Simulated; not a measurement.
# H4La2, r2SCAN: a self-consistent calculation at fixed positions

Program: an electronic-structure code (development build), plane waves with its own PAW datasets. The cell is disordered. It was generated, and needn't be a real material.

## Input

Lengths are in Å, energies in eV and positions fractional. Keys for the starting density, mixing and convergence are left out.

```yaml
crystal:
  lattice:
    - [4.800718, 0.694528, 0.918227]
    - [-0.615442, 4.233831, 0.592116]
    - [-0.024597, 0.516345, 4.929639]
  atoms:
    - { symbol: H, position: [0.048043, 0.261904, 0.940536] }
    - { symbol: H, position: [0.459662, 0.767475, 0.662381] }
    - { symbol: H, position: [0.301548, 0.578588, 0.550059] }
    - { symbol: H, position: [0.157696, 0.798993, 0.079182] }
    - { symbol: La, position: [0.091894, 0.112621, 0.447589] }
    - { symbol: La, position: [0.652233, 0.696284, 0.101771] }
kpoints:
  mp_grid: { grid: [4, 4, 4], shift: [0.0, 0.0, 0.5] }
magnetization:
  spin_polarized: false
scf:
  occupations: { method: gaussian, width: 0.1195 }
  lower_state_search: "off"
hamiltonian:
  pseudopotentials: { kind: paw }
  xc: r2scan
basis:
  ecutwfc: 500
```

## Result

- Free energy: -12593.3756 eV per cell, -2098.8959 eV per atom (its zero depends on the PAW datasets)
- Energy extrapolated to zero smearing: -12593.3598 eV per cell
- Valence electrons: 26
- k-points at the start of the run: 32
- Spin: not polarised

Electrons near each atom are the smooth valence density's integral over a sphere (radii in Å: H 0.66, La 1.40). The spheres may overlap, only waves up to 11 Å⁻¹ are summed, and the values aren't ionic charges.

| Atom | Electrons |
|---|---|
| H 1 | 0.60 |
| H 2 | 0.59 |
| H 3 | 0.62 |
| H 4 | 0.63 |
| La 5 | 8.17 |
| La 6 | 8.17 |

Long-wave Fourier components of the smooth valence density, as its integral over the cell times exp(-iG·r), in electrons:

| h k l | d, Å | Re | Im |
|---|---|---|---|
| 1 0 0 | 4.841 | 1.98 | -0.25 |
| 0 0 1 | 4.721 | -0.67 | -5.46 |
| 0 1 0 | 4.193 | 2.19 | 2.95 |
| 1 0 1 | 3.766 | -3.15 | 6.13 |
| 0 1 1 | 3.590 | -2.57 | 5.63 |
| 1 -1 0 | 3.206 | 7.78 | 3.41 |
| 1 1 0 | 3.134 | -0.18 | -8.17 |
| 1 0 -1 | 3.092 | -4.90 | 5.24 |
| 1 1 1 | 3.079 | -5.55 | 1.13 |
| 0 1 -1 | 2.818 | -4.01 | 4.50 |
| 1 -1 -1 | 2.721 | -0.03 | 2.46 |
| 1 -1 1 | 2.588 | -1.14 | -3.10 |
| 2 0 0 | 2.421 | 0.50 | -5.18 |
| 0 0 2 | 2.360 | 3.64 | -1.79 |

This state isn't known to be the ground state.
